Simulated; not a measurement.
# MnCrP6, HSE06: a self-consistent calculation at fixed positions

Program: an electronic-structure code (development build), plane waves with its own PAW datasets. The cell is a known structure type with other elements put in, at an estimated volume. It was generated, and needn't be a real material.

## Input

Lengths are in Å, energies in eV and positions fractional. Keys for the starting density, mixing and convergence are left out.

```yaml
crystal:
  lattice:
    - [2.823178, 4.889887, 0.0]
    - [-2.823178, 4.889887, 0.0]
    - [0.0, -3.259925, 5.15386]
  atoms:
    - { symbol: Mn, position: [0.5, 0.5, 0.5] }
    - { symbol: Cr, position: [0.0, 0.0, 0.0] }
    - { symbol: P, position: [0.22, 0.63, 0.775] }
    - { symbol: P, position: [0.925, 0.22, 0.775] }
    - { symbol: P, position: [0.63, 0.925, 0.775] }
    - { symbol: P, position: [0.78, 0.37, 0.225] }
    - { symbol: P, position: [0.075, 0.78, 0.225] }
    - { symbol: P, position: [0.37, 0.075, 0.225] }
kpoints:
  mp_grid: { grid: [2, 2, 2], shift: [0, 0, 0] }
magnetization:
  spin_polarized: false
scf:
  occupations: { method: fermi_dirac }
hamiltonian:
  pseudopotentials: { kind: paw }
  xc: hse06
basis:
  ecutwfc: 420
```

## Result

The hybrid ran on the mesh above. Its free energy and density were then corrected to a 4×4×4 mesh, by adding the change that a PBE run showed between the two meshes.

- Free energy: -11801.1045 eV per cell, -1475.1381 eV per atom (its zero depends on the PAW datasets)
- Valence electrons: 59
- k-points at the start of the run: 4
- Spin: not polarised

Electrons near each atom are the smooth valence density's integral over a sphere (radii in Å: Mn 1.40, Cr 1.40, P 1.39). The spheres may overlap, only waves up to 11 Å⁻¹ are summed, and the values aren't ionic charges.

| Atom | Electrons |
|---|---|
| Mn 1 | 14.65 |
| Cr 2 | 15.91 |
| P 3 | 4.53 |
| P 4 | 4.53 |
| P 5 | 4.53 |
| P 6 | 4.53 |
| P 7 | 4.53 |
| P 8 | 4.53 |

Long-wave Fourier components of the smooth valence density, as its integral over the cell times exp(-iG·r), in electrons:

| h k l | d, Å | Re | Im |
|---|---|---|---|
| 0 0 1 | 5.154 | 2.29 | 0.00 |
| 0 1 0 | 4.662 | 1.55 | 0.00 |
| 1 0 0 | 4.662 | 1.55 | 0.00 |
| 1 1 -1 | 4.662 | 1.55 | 0.00 |
| 0 1 -1 | 4.133 | 25.0 | 0.00 |
| 1 0 -1 | 4.133 | 25.0 | 0.00 |
| 1 1 0 | 4.133 | 25.0 | 0.00 |
| 0 1 1 | 3.032 | 19.7 | 0.00 |
| 1 0 1 | 3.032 | 19.7 | 0.00 |
| 1 1 -2 | 3.032 | 19.7 | 0.00 |
| 1 2 -1 | 2.823 | 15.2 | 0.00 |
| 1 -1 0 | 2.823 | 15.2 | 0.00 |
| 2 1 -1 | 2.823 | 15.2 | 0.00 |
| 0 1 -2 | 2.614 | -1.56 | 0.00 |

A later search on this cell and these settings reached a state 24 meV per atom lower, so the state above isn't the ground state.
